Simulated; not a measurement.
# Rh3Th, r2SCAN: a self-consistent calculation at fixed positions

Program: an electronic-structure code (development build), plane waves with its own PAW datasets. The cell matches entry 1537939 of the Crystallography Open Database, at 1.032 times its volume per atom.

## Input

Lengths are in Å, energies in eV and positions fractional. Keys for the starting density, mixing and convergence are left out.

```yaml
crystal:
  lattice:
    - [4.18219836, 0.0, 0.0]
    - [0.0, 4.18219836, 0.0]
    - [0.0, 0.0, 4.18219836]
  atoms:
    - { symbol: Rh, position: [0.0, 0.5, 0.5] }
    - { symbol: Rh, position: [0.5, 0.0, 0.5] }
    - { symbol: Rh, position: [0.5, 0.5, 0.0] }
    - { symbol: Th, position: [0.0, 0.0, 0.0] }
kpoints:
  mp_grid: { grid: [4, 4, 4], shift: [0.0, 0.0, 0.0] }
magnetization:
  spin_polarized: false
scf:
  occupations: { method: fermi_dirac, width: 0.0187 }
  lower_state_search: "off"
hamiltonian:
  pseudopotentials: { kind: paw }
  xc: r2scan
basis:
  ecutwfc: 500
```

## Result

- Free energy: -32493.2204 eV per cell, -8123.3051 eV per atom (its zero depends on the PAW datasets)
- Energy extrapolated to zero smearing: -32493.2193 eV per cell
- Valence electrons: 63
- k-points at the start of the run: 10
- Spin: not polarised

Electrons near each atom are the smooth valence density's integral over a sphere (radii in Å: Rh 1.40, Th 1.40). The spheres may overlap, only waves up to 11 Å⁻¹ are summed, and the values aren't ionic charges.

| Atom | Electrons |
|---|---|
| Rh 1 | 16.27 |
| Rh 2 | 16.27 |
| Rh 3 | 16.27 |
| Th 4 | 8.72 |

Long-wave Fourier components of the smooth valence density, as its integral over the cell times exp(-iG·r), in electrons:

| h k l | d, Å | Re | Im |
|---|---|---|---|
| 0 0 1 | 4.182 | -6.84 | 0.00 |
| 0 1 0 | 4.182 | -6.84 | 0.00 |
| 1 0 0 | 4.182 | -6.84 | 0.00 |
| 0 1 1 | 2.957 | -6.90 | 0.00 |
| 0 1 -1 | 2.957 | -6.90 | 0.00 |
| 1 0 1 | 2.957 | -6.90 | 0.00 |
| 1 0 -1 | 2.957 | -6.90 | 0.00 |
| 1 1 0 | 2.957 | -6.90 | 0.00 |
| 1 -1 0 | 2.957 | -6.90 | 0.00 |
| 1 1 1 | 2.415 | 28.0 | 0.00 |
| 1 1 -1 | 2.415 | 28.0 | 0.00 |
| 1 -1 1 | 2.415 | 28.0 | 0.00 |
| 1 -1 -1 | 2.415 | 28.0 | 0.00 |
| 0 0 2 | 2.091 | 22.7 | 0.00 |

This state isn't known to be the ground state.
